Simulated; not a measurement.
# Au6Sn8Li2, PBE: a self-consistent calculation at fixed positions

Program: an electronic-structure code (development build), plane waves with its own PAW datasets. The cell matches entry 7209416 of the Crystallography Open Database, at 0.987 times its volume per atom.

## Input

Lengths are in Å, energies in eV and positions fractional. Keys for the starting density, mixing and convergence are left out.

```yaml
crystal:
  lattice:
    - [4.463737, 0.0, 0.0]
    - [-2.231868, 3.865711, 0.0]
    - [0.0, 0.0, 20.46821]
  atoms:
    - { symbol: Au, position: [0.3333, 0.6667, 0.34576] }
    - { symbol: Au, position: [0.6666, 0.3333, 0.84576] }
    - { symbol: Sn, position: [0.0, 0.0, 0.02937] }
    - { symbol: Sn, position: [0.0, 0.0, 0.52937] }
    - { symbol: Au, position: [0.0, 0.0, 0.16473] }
    - { symbol: Au, position: [0.0, 0.0, 0.66473] }
    - { symbol: Au, position: [0.3333, 0.6667, 0.48426] }
    - { symbol: Au, position: [0.6666, 0.3333, 0.98426] }
    - { symbol: Sn, position: [0.6667, 0.3333, 0.40817] }
    - { symbol: Sn, position: [0.3334, 0.6667, 0.90817] }
    - { symbol: Sn, position: [0.0, 0.0, 0.29581] }
    - { symbol: Sn, position: [0.0, 0.0, 0.79581] }
    - { symbol: Sn, position: [0.6667, 0.3333, 0.12513] }
    - { symbol: Sn, position: [0.3334, 0.6667, 0.62513] }
    - { symbol: Li, position: [0.3333, 0.6667, 0.211] }
    - { symbol: Li, position: [0.6666, 0.3333, 0.711] }
kpoints:
  mp_grid: { grid: [5, 5, 1], shift: [0.0, 0.0, 0.5] }
magnetization:
  spin_polarized: false
scf:
  occupations: { method: fermi_dirac }
  lower_state_search: "off"
hamiltonian:
  pseudopotentials: { kind: paw }
  xc: pbe
basis:
  ecutwfc: 420
```

## Result

- Free energy: -127503.1726 eV per cell, -7968.9483 eV per atom (its zero depends on the PAW datasets)
- Energy extrapolated to zero smearing: -127503.0662 eV per cell
- Valence electrons: 232
- k-points at the start of the run: 9
- Spin: not polarised

Electrons near each atom are the smooth valence density's integral over a sphere (radii in Å: Au 1.40, Sn 1.40, Li 1.40). The spheres may overlap, only waves up to 11 Å⁻¹ are summed, and the values aren't ionic charges.

| Atom | Electrons |
|---|---|
| Au 1 | 17.98 |
| Au 2 | 17.98 |
| Sn 3 | 12.29 |
| Sn 4 | 12.29 |
| Au 5 | 18.07 |
| Au 6 | 18.07 |
| Au 7 | 17.97 |
| Au 8 | 17.97 |
| Sn 9 | 12.18 |
| Sn 10 | 12.18 |
| Sn 11 | 12.28 |
| Sn 12 | 12.28 |
| Sn 13 | 12.32 |
| Sn 14 | 12.32 |
| Li 15 | 2.78 |
| Li 16 | 2.78 |

Long-wave Fourier components of the smooth valence density, as the integral over the cell of the density times exp(-iG·r), in electrons:

| h k l | d, Å | Re | Im |
|---|---|---|---|
| 0 0 2 | 10.234 | 13.3 | 9.07 |
| 0 0 4 | 5.117 | -20.6 | 2.71 |
| 0 1 0 | 3.866 | 17.5 | 0.00 |
| 1 0 0 | 3.866 | 17.5 | 0.00 |
| 1 -1 0 | 3.866 | 17.5 | 0.00 |
| 0 1 1 | 3.799 | 4.77 | -34.5 |
| 0 1 -1 | 3.799 | -4.77 | -34.5 |
| 1 0 1 | 3.799 | -4.78 | 34.5 |
| 1 0 -1 | 3.799 | 4.75 | 34.5 |
| 1 -1 1 | 3.799 | 4.78 | -34.5 |
| 1 -1 -1 | 3.799 | -4.75 | -34.5 |
| 0 1 2 | 3.616 | -21.5 | -33.7 |
| 0 1 -2 | 3.616 | -21.5 | 33.7 |
| 1 0 2 | 3.616 | -21.5 | -33.7 |

This state isn't known to be the ground state.
